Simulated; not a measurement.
# F6Rb2Th, LDA: a self-consistent calculation at fixed positions

Program: an electronic-structure code (development build), plane waves with its own PAW datasets. The cell is strained, with displaced atoms. It was generated, and needn't be a real material.

## Input

Lengths are in Å, energies in eV and positions fractional. Keys for the starting density, mixing and convergence are left out.

```yaml
crystal:
  lattice:
    - [3.345324, 5.937077, -0.069339]
    - [-3.389587, 5.962632, -0.061872]
    - [-0.004175, -0.042356, 3.829874]
  atoms:
    - { symbol: F, position: [0.232278, 0.78032, 0.512829] }
    - { symbol: F, position: [0.756581, 0.00388, 0.511926] }
    - { symbol: F, position: [0.004207, 0.208889, 0.515608] }
    - { symbol: Rb, position: [0.342562, 0.31785, 0.466019] }
    - { symbol: Rb, position: [0.681712, 0.667617, 0.496581] }
    - { symbol: F, position: [0.644135, 0.362658, 0.007361] }
    - { symbol: F, position: [0.362884, 0.994594, 0.985349] }
    - { symbol: F, position: [0.997202, 0.634338, 0.981449] }
    - { symbol: Th, position: [0.991238, 0.981701, 0.982356] }
kpoints:
  mp_grid: { grid: [3, 3, 5], shift: [0.0, 0.5, 0.0] }
magnetization:
  spin_polarized: false
scf:
  occupations: { method: gaussian, width: 0.1058 }
  lower_state_search: "off"
hamiltonian:
  pseudopotentials: { kind: paw }
  xc: lda
basis:
  ecutwfc: 420
```

## Result

- Free energy: -23991.5111 eV per cell, -2665.7235 eV per atom (its zero depends on the PAW datasets)
- Energy extrapolated to zero smearing: -23991.5111 eV per cell
- Valence electrons: 72
- k-points at the start of the run: 23
- Spin: not polarised

Electrons near each atom are the smooth valence density's integral over a sphere (radii in Å: F 0.96, Rb 1.40, Th 1.40). The spheres may overlap, only waves up to 11 Å⁻¹ are summed, and the values aren't ionic charges.

| Atom | Electrons |
|---|---|
| F 1 | 6.69 |
| F 2 | 6.71 |
| F 3 | 6.68 |
| Rb 4 | 7.48 |
| Rb 5 | 7.48 |
| F 6 | 6.65 |
| F 7 | 6.64 |
| F 8 | 6.67 |
| Th 9 | 8.38 |

Long-wave Fourier components of the smooth valence density, as its integral over the cell times exp(-iG·r), in electrons:

| h k l | d, Å | Re | Im |
|---|---|---|---|
| 1 1 0 | 5.949 | 6.90 | 0.61 |
| 0 1 0 | 5.880 | 9.36 | 0.70 |
| 1 0 0 | 5.842 | 7.29 | 1.12 |
| 0 0 1 | 3.829 | -5.15 | 1.91 |
| 1 2 0 | 3.429 | 3.11 | -4.79 |
| 2 1 0 | 3.406 | 1.33 | 4.01 |
| 1 -1 0 | 3.367 | 1.51 | -6.35 |
| 1 1 -1 | 3.253 | -0.38 | -0.18 |
| 0 1 -1 | 3.222 | -0.11 | -1.12 |
| 1 0 -1 | 3.222 | 0.65 | -1.98 |
| 0 1 1 | 3.196 | -3.10 | 2.57 |
| 1 1 1 | 3.188 | 0.88 | 1.05 |
| 1 0 1 | 3.184 | 0.34 | 2.36 |
| 2 2 0 | 2.974 | -0.62 | -1.65 |

This state isn't known to be the ground state.
